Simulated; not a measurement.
# Nb2Cl2, PBEsol with spin-orbit coupling: a self-consistent calculation at fixed positions

Program: an electronic-structure code (development build), plane waves with its own PAW datasets. The cell is a known structure type with other elements put in, at an estimated volume. It was generated, and needn't be a real material.

## Input

Lengths are in Å, energies in eV and positions fractional. Keys for the starting density, mixing and convergence are left out.

```yaml
crystal:
  lattice:
    - [0.0, 2.759454, 2.759454]
    - [2.759454, 0.0, 2.759454]
    - [5.518908, 5.518908, 0.0]
  atoms:
    - { symbol: Nb, position: [0.0, 0.0, 0.0], spin: 1, spin_axis: [0.0, 0.70711, 0.70711] }
    - { symbol: Nb, position: [0.0, 0.0, 0.5], spin: 1, spin_axis: [0.0, 0.70711, 0.70711] }
    - { symbol: Cl, position: [0.5, 0.5, 0.25] }
    - { symbol: Cl, position: [0.5, 0.5, 0.75] }
kpoints:
  mp_grid: { grid: [6, 6, 3], shift: [0.0, 0.0, 0.5] }
magnetization:
  noncollinear: true
  spin_orbit: true
scf:
  occupations: { method: gaussian, width: 0.0717 }
hamiltonian:
  pseudopotentials: { kind: paw_fr }
  xc: pbesol
basis:
  ecutwfc: 420
```

## Result

- Free energy: -11110.9767 eV per cell, -2777.7442 eV per atom (its zero depends on the PAW datasets)
- Energy extrapolated to zero smearing: -11110.9686 eV per cell
- Valence electrons: 40
- k-points at the start of the run: 108 (the crystal's symmetry wasn't imposed)
- Spin: spinor wavefunctions
- Total spin moment of the cell: about (-0.6, 2.6, 0.9) μB

Electrons near each atom are the smooth valence density's integral over a sphere (radii in Å: Nb 1.40, Cl 1.28). The spheres may overlap, only waves up to 11 Å⁻¹ are summed, and the values aren't ionic charges. The spin moments are the program's own, under a smooth weight round each atom that overlaps its neighbours', so an atom can show some of a neighbour's spin and they needn't add up to the total.

| Atom | Electrons | Spin moment (x, y, z), μB |
|---|---|---|
| Nb 1 | 11.09 | -0.19, 0.78, 0.27 |
| Nb 2 | 11.09 | -0.19, 0.78, 0.27 |
| Cl 3 | 6.27 | -0.02, 0.07, 0.03 |
| Cl 4 | 6.27 | -0.02, 0.07, 0.03 |

Long-wave Fourier components of the smooth valence density, as its integral over the cell times exp(-iG·r), in electrons:

| h k l | d, Å | Re | Im |
|---|---|---|---|
| 0 0 2 | 3.186 | 7.03 | 0.00 |
| 0 1 0 | 3.186 | 7.04 | 0.00 |
| 1 0 0 | 3.186 | 7.04 | 0.00 |
| 1 1 2 | 3.186 | 7.04 | 0.00 |
| 0 1 2 | 2.760 | 18.2 | 0.00 |
| 1 0 2 | 2.760 | 18.2 | 0.00 |
| 1 1 0 | 2.760 | 18.2 | 0.00 |
| 0 1 -2 | 1.951 | 9.76 | 0.00 |
| 1 0 -2 | 1.951 | 9.76 | 0.00 |
| 1 1 4 | 1.951 | 9.76 | 0.00 |
| 1 2 2 | 1.951 | 9.76 | 0.00 |
| 1 -1 0 | 1.951 | 9.76 | 0.00 |
| 2 1 2 | 1.951 | 9.76 | 0.00 |
| 0 1 4 | 1.664 | 3.80 | 0.00 |

This state isn't known to be the ground state.
